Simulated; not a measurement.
# Ce4Sb4Au4, a composed functional: a self-consistent calculation at fixed positions

Program: an electronic-structure code (development build), plane waves with its own PAW datasets. The cell matches entry 4123311 of the Crystallography Open Database, at 1.007 times its volume per atom.

## Input

Lengths are in Å, energies in eV and positions fractional. Keys for the starting density, mixing and convergence are left out.

```yaml
crystal:
  lattice:
    - [4.624212, 0.0, 0.0]
    - [-2.312101, 4.004688, 0.0]
    - [0.0, 0.0, 16.67151]
  atoms:
    - { symbol: Ce, position: [0.0, 0.0, 0.0] }
    - { symbol: Ce, position: [0.0, 0.0, 0.5] }
    - { symbol: Sb, position: [0.33333, 0.66667, 0.11244] }
    - { symbol: Sb, position: [0.66667, 0.33333, 0.61244] }
    - { symbol: Sb, position: [0.33333, 0.66667, 0.38756] }
    - { symbol: Sb, position: [0.66667, 0.33333, 0.88756] }
    - { symbol: Au, position: [0.66667, 0.33333, 0.15846] }
    - { symbol: Au, position: [0.33333, 0.66667, 0.65846] }
    - { symbol: Au, position: [0.66667, 0.33333, 0.34154] }
    - { symbol: Au, position: [0.33333, 0.66667, 0.84154] }
    - { symbol: Ce, position: [0.0, 0.0, 0.25] }
    - { symbol: Ce, position: [0.0, 0.0, 0.75] }
kpoints:
  mp_grid: { grid: [5, 5, 1], shift: [0.0, 0.0, 0.0] }
magnetization:
  spin_polarized: false
scf:
  occupations: { method: fermi_dirac }
  lower_state_search: "off"
hamiltonian:
  pseudopotentials: { kind: paw }
  xc: { exchange: b88, correlation: none }
basis:
  ecutwfc: 420
```

## Result

- Free energy: -104014.4326 eV per cell, -8667.8694 eV per atom (its zero depends on the PAW datasets)
- Energy extrapolated to zero smearing: -104013.8691 eV per cell
- Valence electrons: 184
- k-points at the start of the run: 5
- Spin: not polarised

Electrons near each atom are the smooth valence density's integral over a sphere (radii in Å: Ce 1.40, Sb 1.40, Au 1.40). The spheres may overlap, only waves up to 11 Å⁻¹ are summed, and the values aren't ionic charges.

| Atom | Electrons |
|---|---|
| Ce 1 | 9.30 |
| Ce 2 | 9.30 |
| Sb 3 | 13.28 |
| Sb 4 | 13.28 |
| Sb 5 | 13.28 |
| Sb 6 | 13.28 |
| Au 7 | 17.97 |
| Au 8 | 17.97 |
| Au 9 | 17.97 |
| Au 10 | 17.97 |
| Ce 11 | 9.33 |
| Ce 12 | 9.33 |

Long-wave Fourier components of the smooth valence density, as its integral over the cell times exp(-iG·r), in electrons:

| h k l | d, Å | Re | Im |
|---|---|---|---|
| 0 0 2 | 8.336 | -20.3 | 0.00 |
| 0 0 4 | 4.168 | -53.1 | 0.00 |
| 1 0 0 | 4.005 | -23.7 | 0.00 |
| 1 -1 0 | 4.005 | -23.7 | 0.00 |
| 0 1 0 | 4.005 | -23.7 | 0.00 |
| 1 0 1 | 3.894 | 17.0 | 0.00 |
| 1 0 -1 | 3.894 | -17.0 | 0.00 |
| 1 -1 1 | 3.894 | -17.0 | 0.00 |
| 1 -1 -1 | 3.894 | 17.0 | 0.00 |
| 0 1 1 | 3.894 | -17.0 | 0.00 |
| 0 1 -1 | 3.894 | 17.0 | 0.00 |
| 1 0 2 | 3.610 | 7.73 | 0.00 |
| 1 0 -2 | 3.610 | 7.73 | 0.00 |
| 1 -1 2 | 3.610 | 7.73 | 0.00 |

This state isn't known to be the ground state.
